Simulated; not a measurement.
# TeClCu3S3, r2SCAN: a self-consistent calculation at fixed positions

Program: an electronic-structure code (development build), plane waves with its own PAW datasets. The cell is disordered. It was generated, and needn't be a real material.

## Input

Lengths are in Å, energies in eV and positions fractional. Keys for the starting density, mixing and convergence are left out.

```yaml
crystal:
  lattice:
    - [5.508464, 0.59937, -0.961832]
    - [-0.293658, 5.662696, 0.346848]
    - [3.341203, -0.161927, 5.032476]
  atoms:
    - { symbol: Te, position: [0.755114, 0.900517, 0.196003] }
    - { symbol: Cl, position: [0.279675, 0.073355, 0.195391] }
    - { symbol: Cu, position: [0.517792, 0.483163, 0.003664] }
    - { symbol: Cu, position: [0.061164, 0.303802, 0.910275] }
    - { symbol: Cu, position: [0.427473, 0.88798, 0.735133] }
    - { symbol: S, position: [0.895091, 0.080651, 0.595193] }
    - { symbol: S, position: [0.096582, 0.659948, 0.593414] }
    - { symbol: S, position: [0.844617, 0.463251, 0.381193] }
kpoints:
  mp_grid: { grid: [4, 3, 3], shift: [0.0, 0.5, 0.5] }
magnetization:
  spin_polarized: false
scf:
  occupations: { method: cold, width: 0.0786 }
  lower_state_search: "off"
hamiltonian:
  pseudopotentials: { kind: paw }
  xc: r2scan
basis:
  ecutwfc: 500
```

## Result

- Free energy: -30683.4737 eV per cell, -3835.4342 eV per atom (its zero depends on the PAW datasets)
- Energy extrapolated to zero smearing: -30683.4740 eV per cell
- Valence electrons: 98
- k-points at the start of the run: 19
- Spin: not polarised

Electrons near each atom are the smooth valence density's integral over a sphere (radii in Å: Te 1.40, Cl 1.28, Cu 1.40, S 1.32). The spheres may overlap, only waves up to 11 Å⁻¹ are summed, and the values aren't ionic charges.

| Atom | Electrons |
|---|---|
| Te 1 | 13.85 |
| Cl 2 | 6.18 |
| Cu 3 | 17.90 |
| Cu 4 | 18.02 |
| Cu 5 | 18.00 |
| S 6 | 5.03 |
| S 7 | 5.00 |
| S 8 | 5.03 |

Long-wave Fourier components of the smooth valence density, as its integral over the cell times exp(-iG·r), in electrons:

| h k l | d, Å | Re | Im |
|---|---|---|---|
| 0 1 0 | 5.673 | 3.12 | -1.06 |
| 0 0 1 | 5.546 | 25.5 | 10.3 |
| 1 0 0 | 5.157 | -7.41 | -0.62 |
| 1 0 1 | 4.859 | 10.2 | -6.60 |
| 0 1 -1 | 4.015 | -16.2 | -14.8 |
| 0 1 1 | 3.919 | -14.8 | -14.1 |
| 1 1 0 | 3.917 | -7.63 | -20.4 |
| 1 1 1 | 3.740 | 24.0 | -8.97 |
| 1 -1 0 | 3.722 | 4.33 | 20.1 |
| 1 -1 1 | 3.642 | 12.5 | -10.6 |
| 1 0 -1 | 3.196 | -23.5 | 1.58 |
| 1 0 2 | 2.986 | 11.4 | 14.2 |
| 1 1 -1 | 2.841 | -17.1 | -4.32 |
| 0 2 0 | 2.837 | 12.2 | 28.6 |

This state isn't known to be the ground state.
